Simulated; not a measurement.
# Cs2F6Ni, PBE with spin-orbit coupling: a self-consistent calculation at fixed positions

Program: an electronic-structure code (development build), plane waves with its own PAW datasets. The cell is a known structure type with other elements put in, at an estimated volume. It was generated, and needn't be a real material.

## Input

Lengths are in Å, energies in eV and positions fractional. Keys for the starting density, mixing and convergence are left out.

```yaml
crystal:
  lattice:
    - [0.0, 4.437393, 4.437393]
    - [4.437393, 0.0, 4.437393]
    - [4.437393, 4.437393, 0.0]
  atoms:
    - { symbol: Cs, position: [0.25, 0.25, 0.25] }
    - { symbol: Cs, position: [0.75, 0.75, 0.75] }
    - { symbol: F, position: [0.805, 0.195, 0.195] }
    - { symbol: F, position: [0.195, 0.805, 0.195] }
    - { symbol: F, position: [0.195, 0.805, 0.805] }
    - { symbol: F, position: [0.805, 0.195, 0.805] }
    - { symbol: F, position: [0.195, 0.195, 0.805] }
    - { symbol: F, position: [0.805, 0.805, 0.195] }
    - { symbol: Ni, position: [0.0, 0.0, 0.0] }
kpoints:
  mp_grid: { grid: [4, 4, 4], shift: [0.0, 0.0, 0.0] }
magnetization:
  noncollinear: true
  spin_orbit: true
scf:
  occupations: { method: cold, width: 0.0322 }
hamiltonian:
  pseudopotentials: { kind: paw_fr }
  xc: pbe
basis:
  ecutwfc: 420
```

## Result

- Free energy: -22043.3493 eV per cell, -2449.2610 eV per atom (its zero depends on the PAW datasets)
- Energy extrapolated to zero smearing: -22043.3493 eV per cell
- Valence electrons: 78
- k-points at the start of the run: 8
- Spin: spinor wavefunctions, with every site's spin moment under 0.01 μB

Electrons near each atom are the smooth valence density's integral over a sphere (radii in Å: Cs 1.40, F 0.96, Ni 1.38). The spheres may overlap, only waves up to 11 Å⁻¹ are summed, and the values aren't ionic charges.

| Atom | Electrons |
|---|---|
| Cs 1 | 6.69 |
| Cs 2 | 6.69 |
| F 3 | 6.72 |
| F 4 | 6.72 |
| F 5 | 6.72 |
| F 6 | 6.72 |
| F 7 | 6.72 |
| F 8 | 6.72 |
| Ni 9 | 20.75 |

Long-wave Fourier components of the smooth valence density, as its integral over the cell times exp(-iG·r), in electrons:

| h k l | d, Å | Re | Im |
|---|---|---|---|
| 0 0 1 | 5.124 | 29.0 | 0.00 |
| 0 1 0 | 5.124 | 29.0 | 0.00 |
| 1 0 0 | 5.124 | 29.0 | 0.00 |
| 1 1 1 | 5.124 | 29.0 | 0.00 |
| 0 1 1 | 4.437 | 20.3 | 0.00 |
| 1 0 1 | 4.437 | 20.3 | 0.00 |
| 1 1 0 | 4.437 | 20.3 | 0.00 |
| 0 1 -1 | 3.138 | 14.0 | 0.00 |
| 1 0 -1 | 3.138 | 14.0 | 0.00 |
| 1 1 2 | 3.138 | 14.0 | 0.00 |
| 1 2 1 | 3.138 | 14.0 | 0.00 |
| 1 -1 0 | 3.138 | 14.0 | 0.00 |
| 2 1 1 | 3.138 | 14.0 | 0.00 |
| 0 1 2 | 2.676 | 10.6 | 0.00 |

This state isn't known to be the ground state.
